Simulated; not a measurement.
# Nb4In2NNi, r2SCAN: a self-consistent calculation at fixed positions

Program: an electronic-structure code (development build), plane waves with its own PAW datasets. The cell is a crystal's, with a point defect. It was generated, and needn't be a real material.

## Input

Lengths are in Å, energies in eV and positions fractional. Keys for the starting density, mixing and convergence are left out.

```yaml
crystal:
  lattice:
    - [-3.217598, 0.016687, 3.208784]
    - [3.259706, 0.022093, 3.250892]
    - [0.005407, 6.525888, 0.03878]
  atoms:
    - { symbol: Nb, position: [0.983516, 0.495248, 0.257313] }
    - { symbol: Nb, position: [0.488605, 0.97604, 0.751964] }
    - { symbol: Nb, position: [0.007508, 0.479363, 0.751914] }
    - { symbol: Nb, position: [0.49678, 0.000755, 0.258162] }
    - { symbol: In, position: [0.034504, 0.999931, 0.008308] }
    - { symbol: In, position: [0.506859, 0.519595, 0.51774] }
    - { symbol: "N", position: [0.022227, 0.992363, 0.511106] }
    - { symbol: Ni, position: [0.496634, 0.487688, 0.997561] }
kpoints:
  mp_grid: { grid: [4, 4, 3], shift: [0.0, 0.5, 0.0] }
magnetization:
  spin_polarized: false
scf:
  occupations: { method: fermi_dirac }
  lower_state_search: "off"
hamiltonian:
  pseudopotentials: { kind: paw }
  xc: r2scan
basis:
  ecutwfc: 500
```

## Result

- Free energy: -35702.7935 eV per cell, -4462.8492 eV per atom (its zero depends on the PAW datasets)
- Energy extrapolated to zero smearing: -35702.6298 eV per cell
- Valence electrons: 101
- k-points at the start of the run: 24
- Spin: not polarised

Electrons near each atom are the smooth valence density's integral over a sphere (radii in Å: Nb 1.40, In 1.40, N 1.02, Ni 1.38). The spheres may overlap, only waves up to 11 Å⁻¹ are summed, and the values aren't ionic charges.

| Atom | Electrons |
|---|---|
| Nb 1 | 11.18 |
| Nb 2 | 11.28 |
| Nb 3 | 11.25 |
| Nb 4 | 11.20 |
| In 5 | 11.98 |
| In 6 | 12.02 |
| N 7 | 4.44 |
| Ni 8 | 17.60 |

Long-wave Fourier components of the smooth valence density, as its integral over the cell times exp(-iG·r), in electrons:

| h k l | d, Å | Re | Im |
|---|---|---|---|
| 0 0 1 | 6.526 | 11.5 | 1.28 |
| 0 1 0 | 4.604 | -11.6 | 0.10 |
| 1 0 0 | 4.544 | -11.9 | -3.00 |
| 0 1 1 | 3.779 | -1.52 | -3.91 |
| 0 1 -1 | 3.745 | -0.38 | -0.99 |
| 1 0 1 | 3.742 | 0.58 | -3.52 |
| 1 0 -1 | 3.716 | -2.71 | -0.78 |
| 0 0 2 | 3.263 | 4.38 | -0.94 |
| 1 -1 0 | 3.238 | 4.53 | -1.43 |
| 1 1 0 | 3.229 | 4.59 | -5.38 |
| 1 1 1 | 2.908 | 11.6 | 2.23 |
| 1 -1 -1 | 2.903 | 12.9 | -3.22 |
| 1 -1 1 | 2.899 | 8.12 | -1.36 |
| 1 1 -1 | 2.881 | 9.42 | 0.32 |

This state isn't known to be the ground state.
